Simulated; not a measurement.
# SeLa, r2SCAN: a self-consistent calculation at fixed positions

Program: an electronic-structure code (development build), plane waves with its own PAW datasets. The cell is a known structure type with other elements put in, at an estimated volume. It was generated, and needn't be a real material.

## Input

Lengths are in Å, energies in eV and positions fractional. Keys for the starting density, mixing and convergence are left out.

```yaml
crystal:
  lattice:
    - [0.0, 2.943534, 2.943534]
    - [2.943534, 0.0, 2.943534]
    - [2.943534, 2.943534, 0.0]
  atoms:
    - { symbol: Se, position: [0.5, 0.5, 0.5] }
    - { symbol: La, position: [0.0, 0.0, 0.0] }
kpoints:
  mp_grid: { grid: [5, 5, 5], shift: [0.0, 0.0, 0.0] }
magnetization:
  spin_polarized: false
scf:
  occupations: { method: fermi_dirac }
  lower_state_search: "off"
hamiltonian:
  pseudopotentials: { kind: paw }
  xc: r2scan
basis:
  ecutwfc: 500
```

## Result

- Free energy: -11747.1764 eV per cell, -5873.5882 eV per atom (its zero depends on the PAW datasets)
- Energy extrapolated to zero smearing: -11747.1580 eV per cell
- Valence electrons: 27
- k-points at the start of the run: 10
- Spin: not polarised

Electrons near each atom are the smooth valence density's integral over a sphere (radii in Å: Se 1.40, La 1.40). The spheres may overlap, only waves up to 11 Å⁻¹ are summed, and the values aren't ionic charges.

| Atom | Electrons |
|---|---|
| Se 1 | 15.32 |
| La 2 | 8.33 |

Long-wave Fourier components of the smooth valence density, as its integral over the cell times exp(-iG·r), in electrons:

| h k l | d, Å | Re | Im |
|---|---|---|---|
| 0 0 1 | 3.399 | -6.95 | 0.00 |
| 0 1 0 | 3.399 | -6.95 | 0.00 |
| 1 0 0 | 3.399 | -6.95 | 0.00 |
| 1 1 1 | 3.399 | -6.95 | 0.00 |
| 0 1 1 | 2.943 | 14.7 | 0.00 |
| 1 0 1 | 2.943 | 14.7 | 0.00 |
| 1 1 0 | 2.943 | 14.7 | 0.00 |
| 0 1 -1 | 2.081 | 9.71 | 0.00 |
| 1 0 -1 | 2.081 | 9.71 | 0.00 |
| 1 1 2 | 2.081 | 9.71 | 0.00 |
| 1 2 1 | 2.081 | 9.71 | 0.00 |
| 1 -1 0 | 2.081 | 9.71 | 0.00 |
| 2 1 1 | 2.081 | 9.71 | 0.00 |
| 0 1 2 | 1.775 | -6.01 | 0.00 |

This state isn't known to be the ground state.
